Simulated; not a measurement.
# H4Cl4O6Mo2, PBEsol: a self-consistent calculation at fixed positions

Program: an electronic-structure code (development build), plane waves with its own PAW datasets. The cell is strained, with displaced atoms. It was generated, and needn't be a real material.

## Input

Lengths are in Å, energies in eV and positions fractional. Keys for the starting density, mixing and convergence are left out.

```yaml
crystal:
  lattice:
    - [9.327569, 0.057182, -0.271296]
    - [0.0241, 4.017994, -0.061554]
    - [-0.203193, -0.109388, 7.160381]
  atoms:
    - { symbol: H, position: [0.117558, 0.21852, 0.044352] }
    - { symbol: H, position: [0.383036, 0.753231, 0.553972] }
    - { symbol: H, position: [0.882572, 0.178589, 0.044074] }
    - { symbol: H, position: [0.623364, 0.797026, 0.536545] }
    - { symbol: Cl, position: [0.242681, 0.240704, 0.191938] }
    - { symbol: Cl, position: [0.253196, 0.752954, 0.709198] }
    - { symbol: Cl, position: [0.748551, 0.256131, 0.176642] }
    - { symbol: Cl, position: [0.752286, 0.778863, 0.686375] }
    - { symbol: O, position: [0.006738, 0.731303, 0.223129] }
    - { symbol: O, position: [0.508953, 0.228752, 0.701899] }
    - { symbol: O, position: [0.004201, 0.294104, 0.482011] }
    - { symbol: O, position: [0.501344, 0.722282, 0.982686] }
    - { symbol: O, position: [0.996772, 0.274096, 0.933235] }
    - { symbol: O, position: [0.503187, 0.72284, 0.416893] }
    - { symbol: Mo, position: [0.987621, 0.330339, 0.235175] }
    - { symbol: Mo, position: [0.497533, 0.682359, 0.754602] }
kpoints:
  mp_grid: { grid: [2, 5, 3], shift: [0.0, 0.5, 0.5] }
magnetization:
  spin_polarized: false
scf:
  occupations: { method: fermi_dirac }
  lower_state_search: "off"
hamiltonian:
  pseudopotentials: { kind: paw }
  xc: pbesol
basis:
  ecutwfc: 420
```

## Result

- Free energy: -17461.1723 eV per cell, -1091.3233 eV per atom (its zero depends on the PAW datasets)
- Energy extrapolated to zero smearing: -17461.1474 eV per cell
- Valence electrons: 96
- k-points at the start of the run: 16
- Spin: not polarised

Electrons near each atom are the smooth valence density's integral over a sphere (radii in Å: H 0.66, Cl 1.28, O 0.95, Mo 1.40). The spheres may overlap, only waves up to 11 Å⁻¹ are summed, and the values aren't ionic charges.

| Atom | Electrons |
|---|---|
| H 1 | 0.69 |
| H 2 | 0.61 |
| H 3 | 0.67 |
| H 4 | 0.63 |
| Cl 5 | 6.26 |
| Cl 6 | 6.21 |
| Cl 7 | 6.27 |
| Cl 8 | 6.21 |
| O 9 | 5.83 |
| O 10 | 5.60 |
| O 11 | 5.56 |
| O 12 | 5.74 |
| O 13 | 5.51 |
| O 14 | 5.41 |
| Mo 15 | 14.20 |
| Mo 16 | 13.82 |

Long-wave Fourier components of the smooth valence density, as its integral over the cell times exp(-iG·r), in electrons:

| h k l | d, Å | Re | Im |
|---|---|---|---|
| 1 0 0 | 9.316 | 0.19 | 1.02 |
| 0 0 1 | 7.149 | 1.87 | -0.29 |
| 1 0 -1 | 5.835 | 4.19 | 30.2 |
| 1 0 1 | 5.521 | 5.09 | -30.1 |
| 2 0 0 | 4.658 | 32.0 | 0.37 |
| 0 1 0 | 4.016 | -10.8 | 0.28 |
| 2 0 -1 | 4.009 | -0.26 | 1.36 |
| 2 0 1 | 3.804 | 0.16 | -0.24 |
| 1 1 0 | 3.703 | -1.03 | -27.4 |
| 1 -1 0 | 3.674 | -3.23 | 27.8 |
| 0 0 2 | 3.575 | -21.0 | -8.12 |
| 0 1 -1 | 3.547 | 18.7 | -8.34 |
| 0 1 1 | 3.458 | -18.9 | -3.01 |
| 1 0 -2 | 3.403 | -1.07 | 2.41 |

This state isn't known to be the ground state.
